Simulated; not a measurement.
# Y4Os4Mg2, PBE: a self-consistent calculation at fixed positions

Program: an electronic-structure code (development build), plane waves with its own PAW datasets. The cell is a known structure type with other elements put in, then strained and with its atoms displaced. It was generated, and needn't be a real material.

## Input

Lengths are in Å, energies in eV and positions fractional. Keys for the starting density, mixing and convergence are left out.

```yaml
crystal:
  lattice:
    - [7.620481, -0.008897, -0.000626]
    - [-0.008897, 7.616003, -0.005913]
    - [-0.000307, -0.002901, 3.734902]
  atoms:
    - { symbol: "Y", position: [0.151751, 0.668091, 0.47396] }
    - { symbol: "Y", position: [0.332373, 0.181432, 0.490862] }
    - { symbol: "Y", position: [0.828323, 0.339979, 0.50313] }
    - { symbol: "Y", position: [0.684934, 0.854283, 0.46261] }
    - { symbol: Os, position: [0.371893, 0.862428, 0.005301] }
    - { symbol: Os, position: [0.130417, 0.384573, 0.976128] }
    - { symbol: Os, position: [0.625933, 0.105923, 0.000679] }
    - { symbol: Os, position: [0.895242, 0.617457, 0.008973] }
    - { symbol: Mg, position: [0.974687, 0.001166, 0.029826] }
    - { symbol: Mg, position: [0.496909, 0.486788, 0.009098] }
kpoints:
  mp_grid: { grid: [3, 3, 5], shift: [0.5, 0.0, 0.0] }
magnetization:
  spin_polarized: false
scf:
  occupations: { method: fermi_dirac }
  lower_state_search: "off"
hamiltonian:
  pseudopotentials: { kind: paw }
  xc: pbe
basis:
  ecutwfc: 420
```

## Result

- Free energy: -64779.0063 eV per cell, -6477.9006 eV per atom (its zero depends on the PAW datasets)
- Energy extrapolated to zero smearing: -64778.8301 eV per cell
- Valence electrons: 128
- k-points at the start of the run: 23
- Spin: not polarised

Electrons near each atom are the smooth valence density's integral over a sphere (radii in Å: Y 1.40, Os 1.40, Mg 1.40). The spheres may overlap, only waves up to 11 Å⁻¹ are summed, and the values aren't ionic charges.

| Atom | Electrons |
|---|---|
| Y 1 | 9.19 |
| Y 2 | 9.01 |
| Y 3 | 9.02 |
| Y 4 | 9.13 |
| Os 5 | 14.72 |
| Os 6 | 14.91 |
| Os 7 | 14.92 |
| Os 8 | 14.97 |
| Mg 9 | 9.01 |
| Mg 10 | 8.94 |

Long-wave Fourier components of the smooth valence density, as its integral over the cell times exp(-iG·r), in electrons:

| h k l | d, Å | Re | Im |
|---|---|---|---|
| 1 0 0 | 7.620 | 2.55 | 0.50 |
| 0 1 0 | 7.616 | -0.73 | 0.56 |
| 1 -1 0 | 5.393 | -19.8 | 2.66 |
| 1 1 0 | 5.381 | -18.4 | 7.64 |
| 2 0 0 | 3.810 | 2.69 | 2.55 |
| 0 2 0 | 3.808 | 6.40 | 3.00 |
| 0 0 1 | 3.735 | 33.5 | -4.22 |
| 2 -1 0 | 3.411 | 7.03 | -1.48 |
| 1 -2 0 | 3.410 | -9.29 | 8.91 |
| 2 1 0 | 3.404 | -13.4 | 2.47 |
| 1 2 0 | 3.403 | 10.4 | 2.95 |
| 0 1 -1 | 3.355 | -3.77 | 4.09 |
| 1 0 -1 | 3.354 | -2.03 | -0.88 |
| 1 0 1 | 3.353 | 1.08 | -0.64 |

This state isn't known to be the ground state.
